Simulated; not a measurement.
# Ru2F6, revPBE with spin-orbit coupling: a self-consistent calculation at fixed positions

Program: an electronic-structure code (development build), plane waves with its own PAW datasets. The cell matches entry 2310598 of the Crystallography Open Database, at 1.036 times its volume per atom.

## Input

Lengths are in Å, energies in eV and positions fractional. Keys for the starting density, mixing and convergence are left out.

```yaml
crystal:
  lattice:
    - [0.0, -2.828877, 4.154268]
    - [2.307894, -1.635888, -4.154268]
    - [3.164733, 1.635888, 4.154268]
  atoms:
    - { symbol: Ru, position: [0.0, 0.0, 0.0], spin: 2, spin_axis: [0.57828, 0.29892, 0.7591] }
    - { symbol: Ru, position: [0.5, 0.5, 0.5], spin: 2, spin_axis: [0.57828, 0.29892, 0.7591] }
    - { symbol: F, position: [0.4, 0.9, 0.75] }
    - { symbol: F, position: [0.1, 0.25, 0.75] }
    - { symbol: F, position: [0.75, 0.6, 0.75] }
    - { symbol: F, position: [0.6, 0.1, 0.25] }
    - { symbol: F, position: [0.9, 0.75, 0.25] }
    - { symbol: F, position: [0.25, 0.4, 0.25] }
kpoints:
  mp_grid: { grid: [4, 4, 4], shift: [0.0, 0.0, 0.5] }
magnetization:
  noncollinear: true
  spin_orbit: true
scf:
  occupations: { method: fermi_dirac }
hamiltonian:
  pseudopotentials: { kind: paw_fr }
  xc: revpbe
basis:
  ecutwfc: 420
```

## Result

- Free energy: -16626.1041 eV per cell, -2078.2630 eV per atom (its zero depends on the PAW datasets)
- Energy extrapolated to zero smearing: -16626.0247 eV per cell
- Valence electrons: 74
- k-points at the start of the run: 20
- Spin: spinor wavefunctions
- Total spin moment of the cell: about (1.6, 0.8, 0.6) μB

Electrons near each atom are the smooth valence density's integral over a sphere (radii in Å: Ru 1.40, F 0.96). The spheres may overlap, only waves up to 11 Å⁻¹ are summed, and the values aren't ionic charges. The spin moments are the program's own, under a smooth weight round each atom that overlaps its neighbours', so an atom can show some of a neighbour's spin and they needn't add up to the total.

| Atom | Electrons | Spin moment (x, y, z), μB |
|---|---|---|
| Ru 1 | 15.32 | 0.57, 0.29, 0.20 |
| Ru 2 | 15.32 | 0.57, 0.29, 0.20 |
| F 3 | 6.72 | 0.10, 0.05, 0.04 |
| F 4 | 6.72 | 0.10, 0.05, 0.04 |
| F 5 | 6.72 | 0.10, 0.06, 0.04 |
| F 6 | 6.72 | 0.10, 0.05, 0.04 |
| F 7 | 6.72 | 0.10, 0.05, 0.04 |
| F 8 | 6.72 | 0.10, 0.06, 0.04 |

Long-wave Fourier components of the smooth valence density, as its integral over the cell times exp(-iG·r), in electrons:

| h k l | d, Å | Re | Im |
|---|---|---|---|
| 1 -1 0 | 3.690 | 24.1 | 0.00 |
| 1 0 1 | 3.690 | 24.1 | 0.00 |
| 0 1 -1 | 3.690 | 24.1 | 0.00 |
| 0 1 1 | 2.718 | 15.6 | 0.00 |
| 1 0 -1 | 2.718 | 15.6 | 0.00 |
| 1 -1 2 | 2.718 | 15.6 | 0.00 |
| 1 1 0 | 2.513 | 1.55 | 0.00 |
| 2 -1 1 | 2.513 | 1.55 | 0.00 |
| 1 -2 1 | 2.513 | 1.55 | 0.00 |
| 0 0 2 | 2.320 | -12.8 | 0.00 |
| 1 1 1 | 2.210 | 22.5 | 0.00 |
| 1 1 -1 | 2.210 | -22.5 | 0.00 |
| 2 -1 0 | 2.210 | 22.5 | 0.00 |
| 1 -2 0 | 2.210 | -22.5 | 0.00 |

This state isn't known to be the ground state.
